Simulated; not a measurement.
# Co2Sc6C8, r2SCAN: a self-consistent calculation at fixed positions

Program: an electronic-structure code (development build), plane waves with its own PAW datasets. The cell is strained, with displaced atoms. It was generated, and needn't be a real material.

## Input

Lengths are in Å, energies in eV and positions fractional. Keys for the starting density, mixing and convergence are left out.

```yaml
crystal:
  lattice:
    - [5.437509, -0.179554, 0.113322]
    - [2.913117, -6.272329, 0.026866]
    - [1.244663, -0.071407, -5.394262]
  atoms:
    - { symbol: Co, position: [0.265514, 0.99747, 0.741604] }
    - { symbol: Co, position: [0.737119, 0.005143, 0.236711] }
    - { symbol: Sc, position: [0.77374, 0.999316, 0.741599] }
    - { symbol: Sc, position: [0.243028, 0.001215, 0.245263] }
    - { symbol: Sc, position: [0.201502, 0.598775, 0.012436] }
    - { symbol: Sc, position: [0.812922, 0.38498, 0.001062] }
    - { symbol: Sc, position: [0.306488, 0.37717, 0.517467] }
    - { symbol: Sc, position: [0.706253, 0.613882, 0.492241] }
    - { symbol: C, position: [0.550083, 0.752252, 0.91163] }
    - { symbol: C, position: [0.704142, 0.75398, 0.088312] }
    - { symbol: C, position: [0.451562, 0.261102, 0.056027] }
    - { symbol: C, position: [0.288391, 0.253226, 0.923933] }
    - { symbol: C, position: [0.190423, 0.755386, 0.579119] }
    - { symbol: C, position: [0.040271, 0.745044, 0.43786] }
    - { symbol: C, position: [0.775107, 0.25074, 0.441203] }
    - { symbol: C, position: [0.976865, 0.269297, 0.571322] }
kpoints:
  mp_grid: { grid: [4, 3, 4], shift: [0.5, 0.5, 0.5] }
magnetization:
  spin_polarized: false
scf:
  occupations: { method: fermi_dirac }
  lower_state_search: "off"
hamiltonian:
  pseudopotentials: { kind: paw }
  xc: r2scan
basis:
  ecutwfc: 500
```

## Result

- Free energy: -25126.0594 eV per cell, -1570.3787 eV per atom (its zero depends on the PAW datasets)
- Energy extrapolated to zero smearing: -25125.9672 eV per cell
- Valence electrons: 132
- k-points at the start of the run: 24
- Spin: not polarised

Electrons near each atom are the smooth valence density's integral over a sphere (radii in Å: Co 1.39, Sc 1.40, C 1.06). The spheres may overlap, only waves up to 11 Å⁻¹ are summed, and the values aren't ionic charges.

| Atom | Electrons |
|---|---|
| Co 1 | 17.09 |
| Co 2 | 17.01 |
| Sc 3 | 9.93 |
| Sc 4 | 9.81 |
| Sc 5 | 9.86 |
| Sc 6 | 9.79 |
| Sc 7 | 9.92 |
| Sc 8 | 9.84 |
| C 9 | 4.16 |
| C 10 | 4.18 |
| C 11 | 4.46 |
| C 12 | 4.47 |
| C 13 | 4.45 |
| C 14 | 4.46 |
| C 15 | 4.07 |
| C 16 | 4.10 |

Long-wave Fourier components of the smooth valence density, as its integral over the cell times exp(-iG·r), in electrons:

| h k l | d, Å | Re | Im |
|---|---|---|---|
| 0 1 0 | 6.173 | 21.2 | -1.45 |
| 0 0 1 | 5.419 | -0.14 | 0.81 |
| 1 1 0 | 4.994 | -3.20 | 0.64 |
| 1 0 0 | 4.779 | -0.27 | -0.24 |
| 0 1 1 | 4.096 | 0.40 | -0.47 |
| 1 1 1 | 4.094 | 15.0 | 1.17 |
| 0 1 -1 | 4.049 | -0.92 | -0.84 |
| 1 0 1 | 3.951 | 14.6 | 0.94 |
| 1 1 -1 | 3.359 | -16.1 | 1.15 |
| 1 2 0 | 3.354 | 1.33 | -0.29 |
| 1 0 -1 | 3.304 | -19.4 | 0.38 |
| 1 -1 0 | 3.163 | -0.91 | -0.12 |
| 0 2 0 | 3.086 | 23.2 | 1.24 |
| 1 2 1 | 3.046 | -3.00 | 0.67 |

This state isn't known to be the ground state.
